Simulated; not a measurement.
# Re2F6, r2SCAN: a self-consistent calculation at fixed positions

Program: an electronic-structure code (development build), plane waves with its own PAW datasets. The cell is a known structure type with other elements put in, at an estimated volume. It was generated, and needn't be a real material.

## Input

Lengths are in Å, energies in eV and positions fractional. Keys for the starting density, mixing and convergence are left out.

```yaml
crystal:
  lattice:
    - [5.28011255, 0.0, 0.0]
    - [-2.64005577, 4.57271193, 0.0]
    - [-2.64005577, 1.52423427, 4.57650272]
  atoms:
    - { symbol: Re, position: [0.0, 0.0, 0.0] }
    - { symbol: Re, position: [0.5, 0.5, 0.5] }
    - { symbol: F, position: [0.6501, 0.75, 0.75] }
    - { symbol: F, position: [0.25, 0.1501, 0.75] }
    - { symbol: F, position: [0.8499, 0.3499, 0.75] }
    - { symbol: F, position: [0.3499, 0.25, 0.25] }
    - { symbol: F, position: [0.75, 0.8499, 0.25] }
    - { symbol: F, position: [0.1501, 0.6501, 0.25] }
kpoints:
  mp_grid: { grid: [4, 4, 4], shift: [0.0, 0.0, 0.0] }
magnetization:
  spin_polarized: false
scf:
  occupations: { method: fermi_dirac }
  lower_state_search: "off"
hamiltonian:
  pseudopotentials: { kind: paw }
  xc: r2scan
basis:
  ecutwfc: 500
```

## Result

- Free energy: -26615.3682 eV per cell, -3326.9210 eV per atom (its zero depends on the PAW datasets)
- Energy extrapolated to zero smearing: -26615.2503 eV per cell
- Valence electrons: 72
- k-points at the start of the run: 13
- Spin: not polarised

Electrons near each atom are the smooth valence density's integral over a sphere (radii in Å: Re 1.40, F 0.96). The spheres may overlap, only waves up to 11 Å⁻¹ are summed, and the values aren't ionic charges.

| Atom | Electrons |
|---|---|
| Re 1 | 14.13 |
| Re 2 | 14.13 |
| F 3 | 6.82 |
| F 4 | 6.82 |
| F 5 | 6.82 |
| F 6 | 6.82 |
| F 7 | 6.82 |
| F 8 | 6.82 |

Long-wave Fourier components of the smooth valence density, as its integral over the cell times exp(-iG·r), in electrons:

| h k l | d, Å | Re | Im |
|---|---|---|---|
| 0 1 1 | 3.806 | 27.3 | 0.00 |
| 1 0 -1 | 3.806 | 27.3 | 0.00 |
| 1 -1 0 | 3.806 | 27.3 | 0.00 |
| 0 1 -1 | 2.745 | 8.50 | 0.00 |
| 1 0 1 | 2.745 | 8.50 | 0.00 |
| 1 -1 -2 | 2.745 | 8.50 | 0.00 |
| 1 1 0 | 2.640 | 1.00 | 0.00 |
| 1 -2 -1 | 2.640 | 1.00 | 0.00 |
| 2 -1 -1 | 2.640 | 1.00 | 0.00 |
| 0 0 2 | 2.288 | -15.4 | 0.00 |
| 1 1 1 | 2.287 | 19.2 | 0.00 |
| 1 1 -1 | 2.287 | -19.2 | 0.00 |
| 1 -2 0 | 2.287 | 19.2 | 0.00 |
| 1 -2 -2 | 2.287 | -19.2 | 0.00 |

This state isn't known to be the ground state.
